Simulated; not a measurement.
# Cs2Ga14, a composed functional: a self-consistent calculation at fixed positions

Program: an electronic-structure code (development build), plane waves with its own PAW datasets. The cell is a known structure type with other elements put in, at an estimated volume, with no exact symmetry. It was generated, and needn't be a real material.

## Input

Lengths are in Å, energies in eV and positions fractional. Keys for the starting density, mixing and convergence are left out.

```yaml
crystal:
  lattice:
    - [6.86195853, -0.03071634, 0.01280794]
    - [-3.45758076, 5.98222013, 0.0226205]
    - [-3.42137255, 2.05264689, 9.92625211]
  atoms:
    - { symbol: Cs, position: [0.1712, 0.795997, 0.586746] }
    - { symbol: Cs, position: [0.813103, 0.19274, 0.423191] }
    - { symbol: Ga, position: [0.179473, 0.802127, 0.956939] }
    - { symbol: Ga, position: [0.175165, 0.389386, 0.934245] }
    - { symbol: Ga, position: [0.564509, 0.763599, 0.988642] }
    - { symbol: Ga, position: [0.866438, 0.221555, 0.042496] }
    - { symbol: Ga, position: [0.424542, 0.146934, 0.071025] }
    - { symbol: Ga, position: [0.809819, 0.570379, 0.051131] }
    - { symbol: Ga, position: [0.429501, 0.539482, 0.401964] }
    - { symbol: Ga, position: [0.528937, 0.434911, 0.655432] }
    - { symbol: Ga, position: [0.231552, 0.765159, 0.211933] }
    - { symbol: Ga, position: [0.236612, 0.240353, 0.223219] }
    - { symbol: Ga, position: [0.713884, 0.722048, 0.222241] }
    - { symbol: Ga, position: [0.794935, 0.223255, 0.767075] }
    - { symbol: Ga, position: [0.184722, 0.231548, 0.775143] }
    - { symbol: Ga, position: [0.767015, 0.753085, 0.766706] }
kpoints:
  mp_grid: { grid: [3, 3, 2], shift: [0.5, 0.5, 0.5] }
magnetization:
  spin_polarized: false
scf:
  occupations: { method: fermi_dirac, width: 0.0104 }
  lower_state_search: "off"
hamiltonian:
  pseudopotentials: { kind: paw }
  xc: { exchange: { b88: 0.45, slater: 0.55 }, correlation: lda }
basis:
  ecutwfc: 420
```

## Result

- Free energy: -63891.4741 eV per cell, -3993.2171 eV per atom (its zero depends on the PAW datasets)
- Energy extrapolated to zero smearing: -63891.4732 eV per cell
- Valence electrons: 200
- k-points at the start of the run: 9
- Spin: not polarised

Electrons near each atom are the smooth valence density's integral over a sphere (radii in Å: Cs 1.40, Ga 1.40). The spheres may overlap, only waves up to 11 Å⁻¹ are summed, and the values aren't ionic charges.

| Atom | Electrons |
|---|---|
| Cs 1 | 6.70 |
| Cs 2 | 6.68 |
| Ga 3 | 12.05 |
| Ga 4 | 12.27 |
| Ga 5 | 12.11 |
| Ga 6 | 12.05 |
| Ga 7 | 11.99 |
| Ga 8 | 12.10 |
| Ga 9 | 11.94 |
| Ga 10 | 12.08 |
| Ga 11 | 11.98 |
| Ga 12 | 11.83 |
| Ga 13 | 11.90 |
| Ga 14 | 11.96 |
| Ga 15 | 12.08 |
| Ga 16 | 11.88 |

Long-wave Fourier components of the smooth valence density, as its integral over the cell times exp(-iG·r), in electrons:

| h k l | d, Å | Re | Im |
|---|---|---|---|
| 0 0 1 | 9.923 | 51.8 | 0.61 |
| 1 -1 -1 | 5.857 | -7.39 | -5.26 |
| 0 1 0 | 5.839 | -20.2 | -2.19 |
| 1 0 0 | 5.821 | -6.32 | -4.43 |
| 0 1 1 | 5.557 | 22.4 | 0.47 |
| 1 -1 0 | 5.539 | 22.9 | 6.96 |
| 1 0 -1 | 5.490 | 24.9 | -10.6 |
| 0 0 2 | 4.961 | -4.37 | -10.1 |
| 1 -1 -2 | 4.661 | 2.50 | -0.98 |
| 1 0 1 | 4.654 | 0.09 | 8.80 |
| 0 1 -1 | 4.633 | -8.48 | 3.21 |
| 0 1 2 | 4.235 | -5.88 | 2.44 |
| 1 -1 1 | 4.213 | -16.3 | 3.41 |
| 1 0 -2 | 4.183 | -13.9 | -9.96 |

This state isn't known to be the ground state.
